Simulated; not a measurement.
# O2, a composed functional: a self-consistent calculation at fixed positions

Program: an electronic-structure code (development build), plane waves with its own PAW datasets. The system is an isolated atom, molecule or cluster in a periodic box.

## Input

Lengths are in Å, energies in eV and positions fractional. Keys for the starting density, mixing and convergence are left out.

```yaml
crystal:
  lattice:
    - [11.519753, 0.0, 0.0]
    - [0.0, 10.901521, 0.0]
    - [0.0, 0.0, 12.001504]
  atoms:
    - { symbol: O, position: [0.072143, 0.285946, 0.68282] }
    - { symbol: O, position: [0.063109, 0.25725, 0.773836] }
kpoints:
  mp_grid: { grid: [1, 1, 1], shift: [0.0, 0.0, 0.0] }
magnetization:
  spin_polarized: false
scf:
  occupations: { method: fermi_dirac, width: 0.0663 }
  lower_state_search: "off"
hamiltonian:
  pseudopotentials: { kind: paw }
  xc: { exchange: r2scan, correlation: pbesol }
basis:
  ecutwfc: 500
```

## Result

- Free energy: -1132.5865 eV per cell, -566.2932 eV per atom (its zero depends on the PAW datasets)
- Energy extrapolated to zero smearing: -1132.4946 eV per cell
- Valence electrons: 12
- k-points at the start of the run: 1
- Spin: not polarised

Electrons near each atom are the smooth valence density's integral over a sphere (radii in Å: O 0.95). The spheres may overlap, only waves up to 11 Å⁻¹ are summed, and the values aren't ionic charges.

| Atom | Electrons |
|---|---|
| O 1 | 6.16 |
| O 2 | 6.16 |

Long-wave Fourier components of the smooth valence density, as its integral over the cell times exp(-iG·r), in electrons:

| h k l | d, Å | Re | Im |
|---|---|---|---|
| 0 0 1 | 12.002 | -1.52 | 11.1 |
| 1 0 0 | 11.520 | 10.7 | -4.82 |
| 0 1 0 | 10.902 | -1.57 | -11.5 |
| 1 0 1 | 8.311 | 3.15 | 10.6 |
| 1 0 -1 | 8.311 | -5.78 | -9.19 |
| 0 1 1 | 8.069 | 11.2 | 0.01 |
| 0 1 -1 | 8.069 | -10.2 | 2.84 |
| 1 1 0 | 7.918 | -6.01 | -9.57 |
| 1 -1 0 | 7.918 | 3.24 | 10.9 |
| 1 1 1 | 6.609 | 9.99 | -4.51 |
| 1 1 -1 | 6.609 | -7.82 | 6.54 |
| 1 -1 1 | 6.609 | -10.3 | 1.59 |
| 1 -1 -1 | 6.609 | 9.88 | -4.47 |
| 0 0 2 | 6.001 | -8.80 | -2.46 |

This state isn't known to be the ground state.
